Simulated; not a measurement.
# O4Rb2Y2, r2SCAN: a self-consistent calculation at fixed positions

Program: an electronic-structure code (development build), plane waves with its own PAW datasets. The cell is a known structure type with other elements put in, at an estimated volume. It was generated, and needn't be a real material.

## Input

Lengths are in Å, energies in eV and positions fractional. Keys for the starting density, mixing and convergence are left out.

```yaml
crystal:
  lattice:
    - [1.787206, 3.09553, 0.0]
    - [-1.787206, 3.09553, 0.0]
    - [0.0, 0.0, 13.45082]
  atoms:
    - { symbol: O, position: [0.3333, 0.3334, 0.43] }
    - { symbol: O, position: [0.6666, 0.6667, 0.93] }
    - { symbol: O, position: [0.3333, 0.3334, 0.07] }
    - { symbol: O, position: [0.6667, 0.6667, 0.57] }
    - { symbol: Rb, position: [0.6667, 0.6666, 0.25] }
    - { symbol: Rb, position: [0.3334, 0.3333, 0.75] }
    - { symbol: "Y", position: [0.0, 0.0, 0.5] }
    - { symbol: "Y", position: [0.0, 0.0, 0.0] }
kpoints:
  mp_grid: { grid: [6, 6, 2], shift: [0.0, 0.0, 0.5] }
magnetization:
  spin_polarized: false
scf:
  occupations: { method: fermi_dirac, width: 0.0288 }
  lower_state_search: "off"
hamiltonian:
  pseudopotentials: { kind: paw }
  xc: r2scan
basis:
  ecutwfc: 500
```

## Result

- Free energy: -16561.9125 eV per cell, -2070.2391 eV per atom (its zero depends on the PAW datasets)
- Energy extrapolated to zero smearing: -16561.9125 eV per cell
- Valence electrons: 64
- k-points at the start of the run: 36
- Spin: not polarised

Electrons near each atom are the smooth valence density's integral over a sphere (radii in Å: O 0.95, Rb 1.40, Y 1.40). The spheres may overlap, only waves up to 11 Å⁻¹ are summed, and the values aren't ionic charges.

| Atom | Electrons |
|---|---|
| O 1 | 5.71 |
| O 2 | 5.71 |
| O 3 | 5.71 |
| O 4 | 5.71 |
| Rb 5 | 7.47 |
| Rb 6 | 7.47 |
| Y 7 | 9.06 |
| Y 8 | 9.06 |

Long-wave Fourier components of the smooth valence density, as the integral over the cell of the density times exp(-iG·r), in electrons:

| h k l | d, Å | Re | Im |
|---|---|---|---|
| 0 0 2 | 6.725 | 18.6 | 0.00 |
| 0 0 4 | 3.363 | 17.4 | 0.00 |
| 0 1 0 | 3.095 | -3.05 | 0.00 |
| 1 0 0 | 3.095 | -3.05 | 0.00 |
| 1 1 0 | 3.095 | -3.04 | 0.00 |
| 0 1 1 | 3.017 | 0.37 | 0.00 |
| 0 1 -1 | 3.017 | -0.37 | 0.00 |
| 1 0 1 | 3.017 | 0.36 | 0.00 |
| 1 0 -1 | 3.017 | -0.37 | 0.00 |
| 1 1 1 | 3.017 | -0.37 | 0.00 |
| 1 1 -1 | 3.017 | 0.37 | 0.00 |
| 0 1 2 | 2.812 | 8.10 | 0.00 |
| 0 1 -2 | 2.812 | 8.10 | 0.00 |
| 1 0 2 | 2.812 | 8.10 | 0.00 |

This state isn't known to be the ground state.
